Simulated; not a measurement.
# Mn2F4, ωPBEh: a self-consistent calculation at fixed positions

Program: an electronic-structure code (development build), plane waves with its own PAW datasets. The cell is strained, with displaced atoms. It was generated, and needn't be a real material.

## Input

Lengths are in Å, energies in eV and positions fractional. Keys for the starting density, mixing and convergence are left out.

```yaml
crystal:
  lattice:
    - [4.728748, 0.055351, -0.132339]
    - [0.055351, 4.859044, 0.031354]
    - [-0.089881, 0.021295, 3.238962]
  atoms:
    - { symbol: Mn, position: [0.990149, 0.995693, 0.008174], spin: 4.5 }
    - { symbol: Mn, position: [0.485833, 0.500129, 0.513], spin: 4.5 }
    - { symbol: F, position: [0.293183, 0.317091, 0.005724] }
    - { symbol: F, position: [0.198155, 0.805084, 0.490034] }
    - { symbol: F, position: [0.690927, 0.696606, 0.011614] }
    - { symbol: F, position: [0.799435, 0.190412, 0.504752] }
kpoints:
  mp_grid: { grid: [2, 2, 3], shift: [0, 0, 0] }
magnetization:
  spin_polarized: true
scf:
  occupations: { method: cold, width: 0.0803 }
  lower_state_search: full
hamiltonian:
  pseudopotentials: { kind: paw }
  xc: wpbeh
basis:
  ecutwfc: 420
```

## Result

The hybrid ran on the mesh above. Its free energy and density were then corrected to a 4×4×6 mesh, by adding the change that a PBE run showed between the two meshes.

- Free energy: -11037.3288 eV per cell, -1839.5548 eV per atom (its zero depends on the PAW datasets)
- Valence electrons: 58
- k-points at the start of the run: 8
- Spin: collinear
- Total spin moment of the cell: about 0.0 μB

Electrons near each atom are the smooth valence density's integral over a sphere (radii in Å: Mn 1.40, F 0.96). The spheres may overlap, only waves up to 11 Å⁻¹ are summed, and the values aren't ionic charges. The spin moments are the program's own, from other spheres that don't overlap.

| Atom | Electrons | Spin moment, μB |
|---|---|---|
| Mn 1 | 14.25 | -4.14 |
| Mn 2 | 14.30 | 4.12 |
| F 3 | 6.79 | 0.04 |
| F 4 | 6.81 | -0.02 |
| F 5 | 6.79 | 0.02 |
| F 6 | 6.79 | -0.03 |

Long-wave Fourier components of the smooth valence density, as its integral over the cell times exp(-iG·r), in electrons:

| h k l | d, Å | Re | Im |
|---|---|---|---|
| 0 1 0 | 4.858 | -0.23 | 0.62 |
| 1 0 0 | 4.722 | -0.02 | -0.50 |
| 1 1 0 | 3.427 | 24.7 | 2.14 |
| 1 -1 0 | 3.347 | 24.3 | 2.51 |
| 0 0 1 | 3.235 | 0.02 | -0.49 |
| 1 0 -1 | 2.741 | 13.1 | 2.43 |
| 0 1 1 | 2.710 | 12.6 | -0.78 |
| 0 1 -1 | 2.675 | 11.1 | 1.50 |
| 1 0 1 | 2.602 | 12.3 | 0.10 |
| 0 2 0 | 2.429 | 3.90 | 0.88 |
| 1 1 -1 | 2.389 | -16.6 | -0.75 |
| 1 -1 -1 | 2.385 | 17.2 | 0.46 |
| 2 0 0 | 2.361 | 2.48 | 1.81 |
| 1 1 1 | 2.317 | -16.5 | 0.26 |

This state isn't known to be the ground state.
